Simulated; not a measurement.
# Nd2P2O8, a composed functional: a self-consistent calculation at fixed positions

Program: an electronic-structure code (development build), plane waves with its own PAW datasets. The cell is a known structure type with other elements put in, at an estimated volume. It was generated, and needn't be a real material.

## Input

Lengths are in Å, energies in eV and positions fractional. Keys for the starting density, mixing and convergence are left out.

```yaml
crystal:
  lattice:
    - [-3.446648, 3.446648, 3.021788]
    - [3.446648, -3.446648, 3.021788]
    - [3.446648, 3.446648, -3.021788]
  atoms:
    - { symbol: Nd, position: [0.875, 0.125, 0.75] }
    - { symbol: Nd, position: [0.125, 0.875, 0.25] }
    - { symbol: P, position: [0.625, 0.375, 0.25] }
    - { symbol: P, position: [0.375, 0.625, 0.75] }
    - { symbol: O, position: [0.2873, 0.2138, 0.0735] }
    - { symbol: O, position: [0.2138, 0.6403, 0.9265] }
    - { symbol: O, position: [0.6403, 0.2138, 0.4265] }
    - { symbol: O, position: [0.2138, 0.2873, 0.5735] }
    - { symbol: O, position: [0.7127, 0.7862, 0.9265] }
    - { symbol: O, position: [0.7862, 0.7127, 0.4265] }
    - { symbol: O, position: [0.3597, 0.7862, 0.5735] }
    - { symbol: O, position: [0.7862, 0.3597, 0.0735] }
kpoints:
  mp_grid: { grid: [4, 4, 4], shift: [0.0, 0.0, 0.0] }
magnetization:
  spin_polarized: false
scf:
  occupations: { method: gaussian, width: 0.1095 }
hamiltonian:
  pseudopotentials: { kind: paw }
  xc: { exchange: r2scan, correlation: pbe }
basis:
  ecutwfc: 500
```

## Result

- Free energy: -20766.7655 eV per cell, -1730.5638 eV per atom (its zero depends on the PAW datasets)
- Energy extrapolated to zero smearing: -20766.6941 eV per cell
- Valence electrons: 86
- k-points at the start of the run: 36 (the crystal's symmetry wasn't imposed)
- Spin: not polarised

Electrons near each atom are the smooth valence density's integral over a sphere (radii in Å: Nd 1.40, P 1.39, O 0.95). The spheres may overlap, only waves up to 11 Å⁻¹ are summed, and the values aren't ionic charges.

| Atom | Electrons |
|---|---|
| Nd 1 | 11.66 |
| Nd 2 | 11.66 |
| P 3 | 9.38 |
| P 4 | 9.38 |
| O 5 | 5.98 |
| O 6 | 5.98 |
| O 7 | 5.98 |
| O 8 | 5.98 |
| O 9 | 5.98 |
| O 10 | 5.98 |
| O 11 | 5.98 |
| O 12 | 5.98 |

Long-wave Fourier components of the smooth valence density, as the integral over the cell of the density times exp(-iG·r), in electrons:

| h k l | d, Å | Re | Im |
|---|---|---|---|
| 0 1 0 | 4.544 | 5.03 | 0.00 |
| 0 1 -1 | 4.544 | -5.03 | 0.01 |
| 1 0 0 | 4.544 | 5.03 | 0.01 |
| 1 0 -1 | 4.544 | 5.02 | 0.00 |
| 1 -1 1 | 3.447 | -26.9 | -0.02 |
| 1 -1 -1 | 3.447 | 26.9 | 0.00 |
| 1 -2 0 | 2.746 | 3.15 | 0.01 |
| 1 -2 1 | 2.746 | 3.13 | -0.02 |
| 2 -1 -1 | 2.746 | -3.14 | 0.00 |
| 0 1 1 | 2.746 | -3.15 | -0.01 |
| 0 1 -2 | 2.746 | 3.16 | 0.01 |
| 1 0 -2 | 2.746 | 3.14 | 0.00 |
| 2 -1 0 | 2.746 | 3.16 | -0.01 |
| 1 0 1 | 2.746 | 3.13 | -0.02 |

This state isn't known to be the ground state. Spin polarisation was switched off, and a magnetic state may lie much lower.
